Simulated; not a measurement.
# B2Re6, a composed functional: a self-consistent calculation at fixed positions

Program: an electronic-structure code (development build), plane waves with its own PAW datasets. The cell is strained, with displaced atoms. It was generated, and needn't be a real material.

## Input

Lengths are in Å, energies in eV and positions fractional. Keys for the starting density, mixing and convergence are left out.

```yaml
crystal:
  lattice:
    - [2.877362, 0.03158, -0.000865]
    - [1.387798, -4.523769, -0.012177]
    - [0.002172, -0.018306, -7.127859]
  atoms:
    - { symbol: B, position: [0.718984, 0.49146, 0.744137] }
    - { symbol: B, position: [0.241296, 0.464467, 0.245881] }
    - { symbol: Re, position: [0.408264, 0.141762, 0.737705] }
    - { symbol: Re, position: [0.59358, 0.839654, 0.267376] }
    - { symbol: Re, position: [0.122992, 0.729432, 0.934347] }
    - { symbol: Re, position: [0.885567, 0.24166, 0.433778] }
    - { symbol: Re, position: [0.889729, 0.287948, 0.075883] }
    - { symbol: Re, position: [0.184159, 0.690347, 0.554206] }
kpoints:
  mp_grid: { grid: [6, 4, 3], shift: [0.0, 0.0, 0.0] }
magnetization:
  spin_polarized: false
scf:
  occupations: { method: methfessel_paxton, width: 0.0167 }
  lower_state_search: "off"
hamiltonian:
  pseudopotentials: { kind: paw }
  xc: { exchange: b88, correlation: lda }
basis:
  ecutwfc: 420
```

## Result

- Free energy: -66275.8293 eV per cell, -8284.4787 eV per atom (its zero depends on the PAW datasets)
- Energy extrapolated to zero smearing: -66275.8293 eV per cell
- Valence electrons: 96
- k-points at the start of the run: 38
- Spin: not polarised

Electrons near each atom are the smooth valence density's integral over a sphere (radii in Å: B 1.15, Re 1.40). The spheres may overlap, only waves up to 11 Å⁻¹ are summed, and the values aren't ionic charges.

| Atom | Electrons |
|---|---|
| B 1 | 3.63 |
| B 2 | 3.85 |
| Re 3 | 14.22 |
| Re 4 | 14.27 |
| Re 5 | 14.14 |
| Re 6 | 14.50 |
| Re 7 | 14.43 |
| Re 8 | 14.45 |

Long-wave Fourier components of the smooth valence density, as its integral over the cell times exp(-iG·r), in electrons:

| h k l | d, Å | Re | Im |
|---|---|---|---|
| 0 0 1 | 7.128 | -3.21 | -1.67 |
| 0 1 0 | 4.539 | 1.28 | -0.39 |
| 0 1 1 | 3.837 | -1.17 | 0.54 |
| 0 1 -1 | 3.820 | -1.63 | 0.43 |
| 0 0 2 | 3.564 | 3.69 | 0.63 |
| 0 1 2 | 2.810 | -13.7 | 4.41 |
| 0 1 -2 | 2.796 | -5.83 | -1.98 |
| 1 0 0 | 2.760 | 7.17 | -2.37 |
| 1 1 0 | 2.725 | 4.23 | -1.56 |
| 1 0 -1 | 2.575 | -10.3 | 3.15 |
| 1 0 1 | 2.573 | 16.2 | -0.92 |
| 1 1 1 | 2.547 | -12.6 | 0.00 |
| 1 1 -1 | 2.543 | 9.93 | -0.64 |
| 0 0 3 | 2.376 | 1.10 | -1.05 |

This state isn't known to be the ground state.
